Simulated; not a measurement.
# Mg4F7, PBE: a self-consistent calculation at fixed positions

Program: an electronic-structure code (development build), plane waves with its own PAW datasets. The cell is a crystal's, with a point defect. It was generated, and needn't be a real material.

## Input

Lengths are in Å, energies in eV and positions fractional. Keys for the starting density, mixing and convergence are left out.

```yaml
crystal:
  lattice:
    - [4.682091, -0.030092, -0.006073]
    - [-0.034137, 4.671838, 3.230794]
    - [0.026047, -4.563003, 3.067398]
  atoms:
    - { symbol: Mg, position: [0.006214, 0.981745, 0.989295] }
    - { symbol: Mg, position: [0.996859, 0.510783, 0.490166] }
    - { symbol: Mg, position: [0.508795, 0.502163, 0.000268] }
    - { symbol: Mg, position: [0.490222, 0.006519, 0.508993] }
    - { symbol: F, position: [0.304256, 0.654255, 0.361961] }
    - { symbol: F, position: [0.288326, 0.157137, 0.854655] }
    - { symbol: F, position: [0.206826, 0.649787, 0.843131] }
    - { symbol: F, position: [0.680377, 0.849695, 0.14432] }
    - { symbol: F, position: [0.675184, 0.348408, 0.643037] }
    - { symbol: F, position: [0.794732, 0.333403, 0.140797] }
    - { symbol: F, position: [0.813823, 0.82916, 0.638754] }
kpoints:
  mp_grid: { grid: [4, 4, 4], shift: [0.0, 0.5, 0.5] }
magnetization:
  spin_polarized: false
scf:
  occupations: { method: fermi_dirac }
  lower_state_search: "off"
hamiltonian:
  pseudopotentials: { kind: paw }
  xc: pbe
basis:
  ecutwfc: 420
```

## Result

- Free energy: -13369.5014 eV per cell, -1215.4092 eV per atom (its zero depends on the PAW datasets)
- Energy extrapolated to zero smearing: -13369.4685 eV per cell
- Valence electrons: 89
- k-points at the start of the run: 32
- Spin: not polarised

Electrons near each atom are the smooth valence density's integral over a sphere (radii in Å: Mg 1.40, F 0.96). The spheres may overlap, only waves up to 11 Å⁻¹ are summed, and the values aren't ionic charges.

| Atom | Electrons |
|---|---|
| Mg 1 | 9.57 |
| Mg 2 | 9.72 |
| Mg 3 | 9.69 |
| Mg 4 | 9.40 |
| F 5 | 6.77 |
| F 6 | 6.77 |
| F 7 | 6.77 |
| F 8 | 6.76 |
| F 9 | 6.76 |
| F 10 | 6.75 |
| F 11 | 6.78 |

Long-wave Fourier components of the smooth valence density, as its integral over the cell times exp(-iG·r), in electrons:

| h k l | d, Å | Re | Im |
|---|---|---|---|
| 0 1 0 | 5.287 | -4.08 | 6.55 |
| 0 0 1 | 5.118 | 3.24 | 5.99 |
| 1 0 0 | 4.682 | -3.24 | 4.85 |
| 0 1 -1 | 4.615 | -0.50 | -6.49 |
| 1 -1 0 | 3.521 | -4.70 | -1.32 |
| 1 1 0 | 3.489 | 4.25 | 5.00 |
| 1 0 1 | 3.464 | 6.28 | -0.76 |
| 1 0 -1 | 3.445 | -4.45 | -4.17 |
| 1 -1 1 | 3.308 | 38.6 | 6.65 |
| 1 1 -1 | 3.266 | 28.2 | -2.19 |
| 0 1 1 | 3.148 | 5.66 | -0.73 |
| 0 2 -1 | 2.803 | -5.11 | 1.74 |
| 0 1 -2 | 2.727 | 4.92 | 3.39 |
| 0 2 0 | 2.644 | 12.4 | 3.92 |

This state isn't known to be the ground state.
